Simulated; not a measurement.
# FeSnAg2S4, PBE with spin-orbit coupling: a self-consistent calculation at fixed positions

Program: an electronic-structure code (development build), plane waves with its own PAW datasets. The cell is strained, with displaced atoms. It was generated, and needn't be a real material.

## Input

Lengths are in Å, energies in eV and positions fractional. Keys for the starting density, mixing and convergence are left out.

```yaml
crystal:
  lattice:
    - [0.001235, 5.745734, -0.000417]
    - [5.741496, 0.001235, 0.001366]
    - [2.870061, 2.873883, -5.481336]
  atoms:
    - { symbol: Fe, position: [0.00664, 0.001329, 0.99059], spin: 4, spin_axis: [0.4207, 0.42126, -0.80346] }
    - { symbol: Sn, position: [0.503051, 0.494172, 0.998024] }
    - { symbol: Ag, position: [0.236444, 0.744077, 0.505446] }
    - { symbol: Ag, position: [0.752709, 0.253845, 0.500539] }
    - { symbol: S, position: [0.377355, 0.377891, 0.741838] }
    - { symbol: S, position: [0.63201, 0.108952, 0.24666] }
    - { symbol: S, position: [0.883393, 0.895064, 0.738712] }
    - { symbol: S, position: [0.111654, 0.628017, 0.261109] }
kpoints:
  mp_grid: { grid: [4, 4, 4], shift: [0.0, 0.0, 0.5] }
magnetization:
  noncollinear: true
  spin_orbit: true
scf:
  occupations: { method: methfessel_paxton, width: 0.0226 }
hamiltonian:
  pseudopotentials: { kind: paw_fr }
  xc: pbe
basis:
  ecutwfc: 420
```

## Result

- Free energy: -29302.5851 eV per cell, -3662.8231 eV per atom (its zero depends on the PAW datasets)
- Energy extrapolated to zero smearing: -29302.5851 eV per cell
- Valence electrons: 92
- k-points at the start of the run: 64
- Spin: spinor wavefunctions
- Total spin moment of the cell: about (2.6, 3.0, -0.2) μB

Electrons near each atom are the smooth valence density's integral over a sphere (radii in Å: Fe 1.40, Sn 1.40, Ag 1.40, S 1.32). The spheres may overlap, only waves up to 11 Å⁻¹ are summed, and the values aren't ionic charges. The spin moments are the program's own, under a smooth weight round each atom that overlaps its neighbours', so an atom can show some of a neighbour's spin and they needn't add up to the total.

| Atom | Electrons | Spin moment (x, y, z), μB |
|---|---|---|
| Fe 1 | 15.21 | 2.06, 2.36, -0.19 |
| Sn 2 | 12.21 | 0.00, 0.00, 0.00 |
| Ag 3 | 18.24 | 0.04, 0.04, 0.00 |
| Ag 4 | 18.24 | 0.04, 0.04, 0.00 |
| S 5 | 5.43 | 0.05, 0.06, -0.01 |
| S 6 | 5.37 | 0.06, 0.07, -0.01 |
| S 7 | 5.43 | 0.06, 0.07, -0.01 |
| S 8 | 5.42 | 0.05, 0.06, -0.01 |

Long-wave Fourier components of the smooth valence density, as its integral over the cell times exp(-iG·r), in electrons:

| h k l | d, Å | Re | Im |
|---|---|---|---|
| 0 0 1 | 5.482 | -8.40 | 1.58 |
| 1 0 1 | 5.090 | 1.83 | 0.24 |
| 1 0 0 | 5.089 | 4.98 | -0.01 |
| 0 1 0 | 5.087 | 2.52 | -0.50 |
| 0 1 1 | 5.085 | 4.28 | -0.23 |
| 1 1 1 | 4.062 | -7.05 | 0.39 |
| 1 -1 0 | 4.061 | -7.09 | -1.35 |
| 1 1 0 | 3.264 | 47.3 | 12.6 |
| 1 -1 1 | 3.264 | 46.8 | 12.1 |
| 1 1 2 | 3.263 | 47.2 | -10.7 |
| 1 -1 -1 | 3.262 | 46.9 | -12.3 |
| 1 0 2 | 3.084 | 3.84 | 0.93 |
| 0 1 -1 | 3.084 | 4.06 | -1.10 |
| 1 0 -1 | 3.083 | 0.90 | -0.67 |

This state isn't known to be the ground state.
